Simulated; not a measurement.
# Ge8Nd4, r2SCAN: a self-consistent calculation at fixed positions

Program: an electronic-structure code (development build), plane waves with its own PAW datasets. The cell is a known structure type with other elements put in, at an estimated volume. It was generated, and needn't be a real material.

## Input

Lengths are in Å, energies in eV and positions fractional. Keys for the starting density, mixing and convergence are left out.

```yaml
crystal:
  lattice:
    - [4.026656, 0.0, 0.0]
    - [0.0, 6.68489, 0.0]
    - [1.082132, 0.0, 9.803404]
  atoms:
    - { symbol: Ge, position: [0.2902, 0.6436, 0.1708] }
    - { symbol: Ge, position: [0.2098, 0.1436, 0.3292] }
    - { symbol: Ge, position: [0.7098, 0.3564, 0.8292] }
    - { symbol: Ge, position: [0.7902, 0.8564, 0.6708] }
    - { symbol: Ge, position: [0.8224, 0.3777, 0.4503] }
    - { symbol: Ge, position: [0.6776, 0.8777, 0.0497] }
    - { symbol: Ge, position: [0.1776, 0.6223, 0.5497] }
    - { symbol: Ge, position: [0.3224, 0.1223, 0.9503] }
    - { symbol: Nd, position: [0.7722, 0.3126, 0.1402] }
    - { symbol: Nd, position: [0.7278, 0.8126, 0.3598] }
    - { symbol: Nd, position: [0.2278, 0.6874, 0.8598] }
    - { symbol: Nd, position: [0.2722, 0.1874, 0.6402] }
kpoints:
  mp_grid: { grid: [5, 3, 2], shift: [0.0, 0.5, 0.0] }
magnetization:
  spin_polarized: false
scf:
  occupations: { method: fermi_dirac }
  lower_state_search: standard
hamiltonian:
  pseudopotentials: { kind: paw }
  xc: r2scan
basis:
  ecutwfc: 500
```

## Result

- Free energy: -63798.0224 eV per cell, -5316.5019 eV per atom (its zero depends on the PAW datasets)
- Energy extrapolated to zero smearing: -63797.3864 eV per cell
- Valence electrons: 168
- k-points at the start of the run: 12
- Spin: not polarised

Electrons near each atom are the smooth valence density's integral over a sphere (radii in Å: Ge 1.40, Nd 1.40). The spheres may overlap, only waves up to 11 Å⁻¹ are summed, and the values aren't ionic charges.

| Atom | Electrons |
|---|---|
| Ge 1 | 13.06 |
| Ge 2 | 13.06 |
| Ge 3 | 13.06 |
| Ge 4 | 13.06 |
| Ge 5 | 13.06 |
| Ge 6 | 13.06 |
| Ge 7 | 13.06 |
| Ge 8 | 13.06 |
| Nd 9 | 11.57 |
| Nd 10 | 11.57 |
| Nd 11 | 11.57 |
| Nd 12 | 11.57 |

Long-wave Fourier components of the smooth valence density, as the integral over the cell of the density times exp(-iG·r), in electrons:

| h k l | d, Å | Re | Im |
|---|---|---|---|
| 0 1 1 | 5.523 | 8.61 | 0.00 |
| 0 1 -1 | 5.523 | 8.61 | 0.00 |
| 0 0 2 | 4.902 | 4.88 | 0.00 |
| 0 1 2 | 3.953 | 15.7 | 0.00 |
| 0 1 -2 | 3.953 | -15.7 | 0.00 |
| 1 0 1 | 3.857 | -20.1 | 0.00 |
| 1 0 -1 | 3.571 | -19.7 | 0.00 |
| 1 1 0 | 3.434 | -8.23 | 0.00 |
| 1 -1 0 | 3.434 | -8.23 | 0.00 |
| 0 2 0 | 3.342 | -29.0 | 0.00 |
| 1 1 1 | 3.341 | -6.25 | 0.00 |
| 1 -1 1 | 3.341 | 6.25 | 0.00 |
| 0 2 1 | 3.164 | -6.83 | 0.00 |
| 0 2 -1 | 3.164 | 6.83 | 0.00 |

This state isn't known to be the ground state. Spin polarisation was switched off, and a magnetic state may lie much lower.
